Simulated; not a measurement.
# O4Na2Tl2, PBE: a self-consistent calculation at fixed positions

Program: an electronic-structure code (development build), plane waves with its own PAW datasets. The cell is strained, with displaced atoms. It was generated, and needn't be a real material.

## Input

Lengths are in Å, energies in eV and positions fractional. Keys for the starting density, mixing and convergence are left out.

```yaml
crystal:
  lattice:
    - [4.906573, 2.889226, 0.040376]
    - [-1.654554, 2.922187, 0.112717]
    - [-0.049869, -1.763231, 5.467805]
  atoms:
    - { symbol: O, position: [0.145866, 0.372931, 0.761617] }
    - { symbol: O, position: [0.636876, 0.861749, 0.738704] }
    - { symbol: O, position: [0.360374, 0.099013, 0.26835] }
    - { symbol: O, position: [0.899338, 0.613349, 0.249482] }
    - { symbol: Na, position: [0.237259, 0.743133, 0.488043] }
    - { symbol: Na, position: [0.760049, 0.252522, 0.506225] }
    - { symbol: Tl, position: [0.021546, 0.979766, 0.994968] }
    - { symbol: Tl, position: [0.502546, 0.528836, 0.006071] }
kpoints:
  mp_grid: { grid: [3, 6, 3], shift: [0.0, 0.5, 0.0] }
magnetization:
  spin_polarized: false
scf:
  occupations: { method: fermi_dirac }
  lower_state_search: "off"
hamiltonian:
  pseudopotentials: { kind: paw }
  xc: pbe
basis:
  ecutwfc: 420
```

## Result

- Free energy: -28128.4442 eV per cell, -3516.0555 eV per atom (its zero depends on the PAW datasets)
- Energy extrapolated to zero smearing: -28128.4426 eV per cell
- Valence electrons: 68
- k-points at the start of the run: 27
- Spin: not polarised

Electrons near each atom are the smooth valence density's integral over a sphere (radii in Å: O 0.95, Na 1.40, Tl 1.40). The spheres may overlap, only waves up to 11 Å⁻¹ are summed, and the values aren't ionic charges.

| Atom | Electrons |
|---|---|
| O 1 | 5.58 |
| O 2 | 5.52 |
| O 3 | 5.55 |
| O 4 | 5.55 |
| Na 5 | 8.64 |
| Na 6 | 8.48 |
| Tl 7 | 11.29 |
| Tl 8 | 11.21 |

Long-wave Fourier components of the smooth valence density, as the integral over the cell of the density times exp(-iG·r), in electrons:

| h k l | d, Å | Re | Im |
|---|---|---|---|
| 1 0 0 | 5.623 | 1.73 | -2.42 |
| 0 0 1 | 5.521 | 4.17 | -0.36 |
| 1 0 -1 | 4.290 | 1.31 | -0.65 |
| 1 0 1 | 3.663 | -1.73 | -1.64 |
| 0 1 0 | 3.269 | -0.33 | 2.86 |
| 0 1 -1 | 3.150 | -1.36 | 2.00 |
| 1 -1 0 | 2.850 | -0.31 | -0.56 |
| 1 1 -1 | 2.834 | 1.56 | -1.03 |
| 2 0 0 | 2.812 | -1.49 | -2.21 |
| 1 1 0 | 2.802 | 8.57 | -1.29 |
| 0 0 2 | 2.761 | 8.61 | 1.34 |
| 2 0 -1 | 2.681 | 8.56 | -0.06 |
| 1 -1 1 | 2.669 | 8.33 | 2.46 |
| 1 0 -2 | 2.648 | -2.84 | -0.90 |

This state isn't known to be the ground state.
